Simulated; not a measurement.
# Zn7, r2SCAN: a self-consistent calculation at fixed positions

Program: an electronic-structure code (development build), plane waves with its own PAW datasets. The system is an isolated atom, molecule or cluster in a periodic box.

## Input

Lengths are in Å, energies in eV and positions fractional. Keys for the starting density, mixing and convergence are left out.

```yaml
crystal:
  lattice:
    - [14.19139, 0.0, 0.0]
    - [0.0, 14.19139, 0.0]
    - [0.0, 0.0, 14.19139]
  atoms:
    - { symbol: Zn, position: [0.37221944, 0.5, 0.37221944] }
    - { symbol: Zn, position: [0.5, 0.62778056, 0.37221944] }
    - { symbol: Zn, position: [0.62778056, 0.5, 0.62778056] }
    - { symbol: Zn, position: [0.62778056, 0.37221944, 0.5] }
    - { symbol: Zn, position: [0.5, 0.37221944, 0.62778056] }
    - { symbol: Zn, position: [0.5, 0.5, 0.5] }
    - { symbol: Zn, position: [0.37221944, 0.62778056, 0.5] }
kpoints:
  mp_grid: { grid: [1, 1, 1], shift: [0.0, 0.0, 0.0] }
magnetization:
  spin_polarized: false
scf:
  occupations: { method: fermi_dirac }
  lower_state_search: "off"
hamiltonian:
  pseudopotentials: { kind: paw }
  xc: r2scan
basis:
  ecutwfc: 500
```

## Result

- Free energy: -23272.0371 eV per cell, -3324.5767 eV per atom (its zero depends on the PAW datasets)
- Energy extrapolated to zero smearing: -23272.0370 eV per cell
- Valence electrons: 84
- k-points at the start of the run: 1
- Spin: not polarised

Electrons near each atom are the smooth valence density's integral over a sphere (radii in Å: Zn 1.40). The spheres may overlap, only waves up to 11 Å⁻¹ are summed, and the values aren't ionic charges.

| Atom | Electrons |
|---|---|
| Zn 1 | 11.05 |
| Zn 2 | 11.05 |
| Zn 3 | 11.05 |
| Zn 4 | 11.05 |
| Zn 5 | 11.05 |
| Zn 6 | 11.30 |
| Zn 7 | 11.05 |

Long-wave Fourier components of the smooth valence density, as its integral over the cell times exp(-iG·r), in electrons:

| h k l | d, Å | Re | Im |
|---|---|---|---|
| 0 0 1 | 14.191 | -67.9 | 0.00 |
| 0 1 0 | 14.191 | -67.9 | 0.00 |
| 1 0 0 | 14.191 | -67.9 | 0.00 |
| 0 1 1 | 10.035 | 66.6 | 0.00 |
| 0 1 -1 | 10.035 | 42.7 | 0.00 |
| 1 0 1 | 10.035 | 42.7 | 0.00 |
| 1 0 -1 | 10.035 | 66.6 | 0.00 |
| 1 1 0 | 10.035 | 66.6 | 0.00 |
| 1 -1 0 | 10.035 | 42.7 | 0.00 |
| 1 1 1 | 8.193 | -55.7 | 0.00 |
| 1 1 -1 | 8.193 | -55.7 | 0.00 |
| 1 -1 1 | 8.193 | -8.99 | 0.00 |
| 1 -1 -1 | 8.193 | -55.7 | 0.00 |
| 0 0 2 | 7.096 | 31.8 | 0.00 |

This state isn't known to be the ground state.
